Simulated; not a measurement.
# NiSnF6, PBE: a self-consistent calculation at fixed positions

Program: an electronic-structure code (development build), plane waves with its own PAW datasets. The cell matches entry 1537436 of the Crystallography Open Database, at 1.010 times its volume per atom.

## Input

Lengths are in Å, energies in eV and positions fractional. Keys for the starting density, mixing and convergence are left out.

```yaml
crystal:
  lattice:
    - [2.584813, 4.477025, 0.0]
    - [-2.584813, 4.477025, 0.0]
    - [-2.584813, 1.492338, 4.603366]
  atoms:
    - { symbol: Ni, position: [0.5, 0.0, 0.5] }
    - { symbol: Sn, position: [0.0, 0.0, 0.0] }
    - { symbol: F, position: [0.421, 0.56, 0.249] }
    - { symbol: F, position: [0.019, 0.172, 0.249] }
    - { symbol: F, position: [0.809, 0.77, 0.249] }
    - { symbol: F, position: [0.579, 0.44, 0.751] }
    - { symbol: F, position: [0.981, 0.828, 0.751] }
    - { symbol: F, position: [0.191, 0.23, 0.751] }
kpoints:
  mp_grid: { grid: [4, 5, 4], shift: [0.0, 0.5, 0.5] }
magnetization:
  spin_polarized: false
scf:
  occupations: { method: fermi_dirac }
  lower_state_search: "off"
hamiltonian:
  pseudopotentials: { kind: paw }
  xc: pbe
basis:
  ecutwfc: 420
```

## Result

- Free energy: -16711.6662 eV per cell, -2088.9583 eV per atom (its zero depends on the PAW datasets)
- Energy extrapolated to zero smearing: -16711.5087 eV per cell
- Valence electrons: 74
- k-points at the start of the run: 40
- Spin: not polarised

Electrons near each atom are the smooth valence density's integral over a sphere (radii in Å: Ni 1.38, Sn 1.40, F 0.96). The spheres may overlap, only waves up to 11 Å⁻¹ are summed, and the values aren't ionic charges.

| Atom | Electrons |
|---|---|
| Ni 1 | 16.55 |
| Sn 2 | 12.96 |
| F 3 | 6.69 |
| F 4 | 6.69 |
| F 5 | 6.69 |
| F 6 | 6.69 |
| F 7 | 6.69 |
| F 8 | 6.69 |

Long-wave Fourier components of the smooth valence density, as its integral over the cell times exp(-iG·r), in electrons:

| h k l | d, Å | Re | Im |
|---|---|---|---|
| 0 0 1 | 4.603 | -4.77 | 0.00 |
| 0 1 1 | 4.259 | 0.86 | 0.00 |
| 1 0 0 | 4.259 | 0.86 | 0.00 |
| 1 1 0 | 4.259 | 0.86 | 0.00 |
| 1 0 -1 | 3.756 | 19.8 | 0.00 |
| 0 1 0 | 3.756 | 19.8 | 0.00 |
| 1 1 1 | 3.756 | 19.8 | 0.00 |
| 1 1 -1 | 2.734 | 23.7 | 0.00 |
| 1 0 1 | 2.734 | 23.7 | 0.00 |
| 0 1 2 | 2.734 | 23.7 | 0.00 |
| 2 1 0 | 2.585 | 6.30 | 0.00 |
| 1 2 1 | 2.585 | 6.30 | 0.00 |
| 1 -1 -1 | 2.585 | 6.30 | 0.00 |
| 0 1 -1 | 2.351 | -9.86 | 0.00 |

This state isn't known to be the ground state.
